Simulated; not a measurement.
# Ba2Bi2Ag2, PBE: a self-consistent calculation at fixed positions

Program: an electronic-structure code (development build), plane waves with its own PAW datasets. The cell is a crystal's, with a point defect. It was generated, and needn't be a real material.

## Input

Lengths are in Å, energies in eV and positions fractional. Keys for the starting density, mixing and convergence are left out.

```yaml
crystal:
  lattice:
    - [5.003577, 0.041167, 0.107624]
    - [-2.466137, 4.161208, -0.076212]
    - [0.198709, -0.047755, 9.306022]
  atoms:
    - { symbol: Ba, position: [0.027088, 0.039369, 0.986526] }
    - { symbol: Ba, position: [0.955684, 0.939104, 0.494691] }
    - { symbol: Bi, position: [0.321871, 0.691753, 0.261221] }
    - { symbol: Ag, position: [0.649053, 0.357114, 0.762061] }
    - { symbol: Ag, position: [0.306006, 0.638732, 0.758827] }
    - { symbol: Bi, position: [0.722955, 0.3742, 0.204851] }
kpoints:
  mp_grid: { grid: [4, 4, 2], shift: [0.5, 0.0, 0.0] }
magnetization:
  spin_polarized: false
scf:
  occupations: { method: fermi_dirac, width: 0.0671 }
  lower_state_search: "off"
hamiltonian:
  pseudopotentials: { kind: paw }
  xc: pbe
basis:
  ecutwfc: 420
```

## Result

- Free energy: -51874.7202 eV per cell, -8645.7867 eV per atom (its zero depends on the PAW datasets)
- Energy extrapolated to zero smearing: -51874.7031 eV per cell
- Valence electrons: 88
- k-points at the start of the run: 16
- Spin: not polarised

Electrons near each atom are the smooth valence density's integral over a sphere (radii in Å: Ba 1.40, Bi 1.40, Ag 1.40). The spheres may overlap, only waves up to 11 Å⁻¹ are summed, and the values aren't ionic charges.

| Atom | Electrons |
|---|---|
| Ba 1 | 7.39 |
| Ba 2 | 7.36 |
| Bi 3 | 13.07 |
| Ag 4 | 18.04 |
| Ag 5 | 18.04 |
| Bi 6 | 13.08 |

Long-wave Fourier components of the smooth valence density, as the integral over the cell of the density times exp(-iG·r), in electrons:

| h k l | d, Å | Re | Im |
|---|---|---|---|
| 0 0 1 | 9.299 | 5.29 | 9.47 |
| 0 0 2 | 4.650 | -40.1 | 1.15 |
| 1 0 0 | 4.324 | -10.0 | -0.54 |
| 1 -1 0 | 4.259 | -14.1 | -2.54 |
| 0 1 0 | 4.181 | -20.2 | 2.82 |
| 1 0 1 | 3.969 | 1.64 | -6.26 |
| 1 -1 1 | 3.936 | -1.00 | -0.69 |
| 1 0 -1 | 3.874 | -3.55 | 8.90 |
| 0 1 -1 | 3.829 | -5.60 | 2.12 |
| 1 -1 -1 | 3.812 | -2.62 | -3.68 |
| 0 1 1 | 3.798 | 0.15 | -13.9 |
| 1 0 2 | 3.217 | 30.0 | 2.16 |
| 1 -1 2 | 3.209 | 23.4 | 2.29 |
| 0 1 -2 | 3.126 | 34.8 | -3.41 |

This state isn't known to be the ground state.
